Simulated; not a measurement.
# Ga4Ni2Y2, PBE: a self-consistent calculation at fixed positions

Program: an electronic-structure code (development build), plane waves with its own PAW datasets. The cell is strained, with displaced atoms. It was generated, and needn't be a real material.

## Input

Lengths are in Å, energies in eV and positions fractional. Keys for the starting density, mixing and convergence are left out.

```yaml
crystal:
  lattice:
    - [4.182752, 0.015072, -0.024545]
    - [2.073042, -5.099611, -0.043197]
    - [0.039333, -0.040741, -6.701408]
  atoms:
    - { symbol: Ga, position: [0.367019, 0.300848, 0.912776] }
    - { symbol: Ga, position: [0.692477, 0.686067, 0.472478] }
    - { symbol: Ga, position: [0.633687, 0.722633, 0.028556] }
    - { symbol: Ga, position: [0.334382, 0.271104, 0.570493] }
    - { symbol: Ni, position: [0.73556, 0.429768, 0.710327] }
    - { symbol: Ni, position: [0.204702, 0.535116, 0.276552] }
    - { symbol: "Y", position: [0.108049, 0.771971, 0.746501] }
    - { symbol: "Y", position: [0.908238, 0.171586, 0.25047] }
kpoints:
  mp_grid: { grid: [5, 4, 3], shift: [0.0, 0.0, 0.5] }
magnetization:
  spin_polarized: false
scf:
  occupations: { method: gaussian, width: 0.0515 }
  lower_state_search: "off"
hamiltonian:
  pseudopotentials: { kind: paw }
  xc: pbe
basis:
  ecutwfc: 420
```

## Result

- Free energy: -34511.4264 eV per cell, -4313.9283 eV per atom (its zero depends on the PAW datasets)
- Energy extrapolated to zero smearing: -34511.4236 eV per cell
- Valence electrons: 110
- k-points at the start of the run: 31
- Spin: not polarised

Electrons near each atom are the smooth valence density's integral over a sphere (radii in Å: Ga 1.40, Ni 1.38, Y 1.40). The spheres may overlap, only waves up to 11 Å⁻¹ are summed, and the values aren't ionic charges.

| Atom | Electrons |
|---|---|
| Ga 1 | 12.29 |
| Ga 2 | 12.50 |
| Ga 3 | 12.03 |
| Ga 4 | 12.43 |
| Ni 5 | 18.20 |
| Ni 6 | 17.67 |
| Y 7 | 9.10 |
| Y 8 | 8.85 |

Long-wave Fourier components of the smooth valence density, as its integral over the cell times exp(-iG·r), in electrons:

| h k l | d, Å | Re | Im |
|---|---|---|---|
| 0 0 1 | 6.701 | -7.86 | 6.89 |
| 0 1 0 | 5.107 | -36.9 | -2.83 |
| 0 1 1 | 4.086 | 16.2 | 0.16 |
| 0 1 -1 | 4.038 | -2.98 | 4.81 |
| 1 0 0 | 3.880 | -8.84 | 0.72 |
| 1 1 0 | 3.861 | -9.47 | 3.57 |
| 1 1 1 | 3.368 | 11.9 | 5.22 |
| 1 0 1 | 3.367 | -15.0 | -10.9 |
| 0 0 2 | 3.350 | -9.44 | -1.40 |
| 1 0 -1 | 3.349 | 5.87 | 7.72 |
| 1 1 -1 | 3.323 | -7.83 | -2.17 |
| 0 1 2 | 2.817 | 10.7 | 7.34 |
| 0 1 -2 | 2.786 | 15.5 | 8.71 |
| 1 -1 0 | 2.650 | 17.9 | -2.79 |

This state isn't known to be the ground state.
